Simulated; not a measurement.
# NdPd3, a composed functional: a self-consistent calculation at fixed positions

Program: an electronic-structure code (development build), plane waves with its own PAW datasets. The cell is a known structure type with other elements put in, at an estimated volume. It was generated, and needn't be a real material.

## Input

Lengths are in Å, energies in eV and positions fractional. Keys for the starting density, mixing and convergence are left out.

```yaml
crystal:
  lattice:
    - [4.13726278, 0.0, 0.0]
    - [0.0, 4.13726278, 0.0]
    - [0.0, 0.0, 4.13726278]
  atoms:
    - { symbol: Nd, position: [0.0, 0.0, 0.0] }
    - { symbol: Pd, position: [0.0, 0.5, 0.5] }
    - { symbol: Pd, position: [0.5, 0.0, 0.5] }
    - { symbol: Pd, position: [0.5, 0.5, 0.0] }
kpoints:
  mp_grid: { grid: [4, 4, 4], shift: [0.5, 0.5, 0.5] }
magnetization:
  spin_polarized: false
scf:
  occupations: { method: fermi_dirac }
  lower_state_search: "off"
hamiltonian:
  pseudopotentials: { kind: paw }
  xc: { exchange: { pbe: 0.9, rpw86: 0.1 }, correlation: lda }
basis:
  ecutwfc: 420
```

## Result

- Free energy: -28494.3040 eV per cell, -7123.5760 eV per atom (its zero depends on the PAW datasets)
- Energy extrapolated to zero smearing: -28494.0302 eV per cell
- Valence electrons: 68
- k-points at the start of the run: 4
- Spin: not polarised

Electrons near each atom are the smooth valence density's integral over a sphere (radii in Å: Nd 1.40, Pd 1.40). The spheres may overlap, only waves up to 11 Å⁻¹ are summed, and the values aren't ionic charges.

| Atom | Electrons |
|---|---|
| Nd 1 | 11.72 |
| Pd 2 | 17.36 |
| Pd 3 | 17.36 |
| Pd 4 | 17.36 |

Long-wave Fourier components of the smooth valence density, as its integral over the cell times exp(-iG·r), in electrons:

| h k l | d, Å | Re | Im |
|---|---|---|---|
| 0 0 1 | 4.137 | -5.18 | 0.00 |
| 0 1 0 | 4.137 | -5.18 | 0.00 |
| 1 0 0 | 4.137 | -5.18 | 0.00 |
| 0 1 1 | 2.925 | -5.11 | 0.00 |
| 0 1 -1 | 2.925 | -5.11 | 0.00 |
| 1 0 1 | 2.925 | -5.11 | 0.00 |
| 1 0 -1 | 2.925 | -5.11 | 0.00 |
| 1 1 0 | 2.925 | -5.11 | 0.00 |
| 1 -1 0 | 2.925 | -5.11 | 0.00 |
| 1 1 1 | 2.389 | 32.8 | 0.00 |
| 1 1 -1 | 2.389 | 32.8 | 0.00 |
| 1 -1 1 | 2.389 | 32.8 | 0.00 |
| 1 -1 -1 | 2.389 | 32.8 | 0.00 |
| 0 0 2 | 2.069 | 26.8 | 0.00 |

This state isn't known to be the ground state.
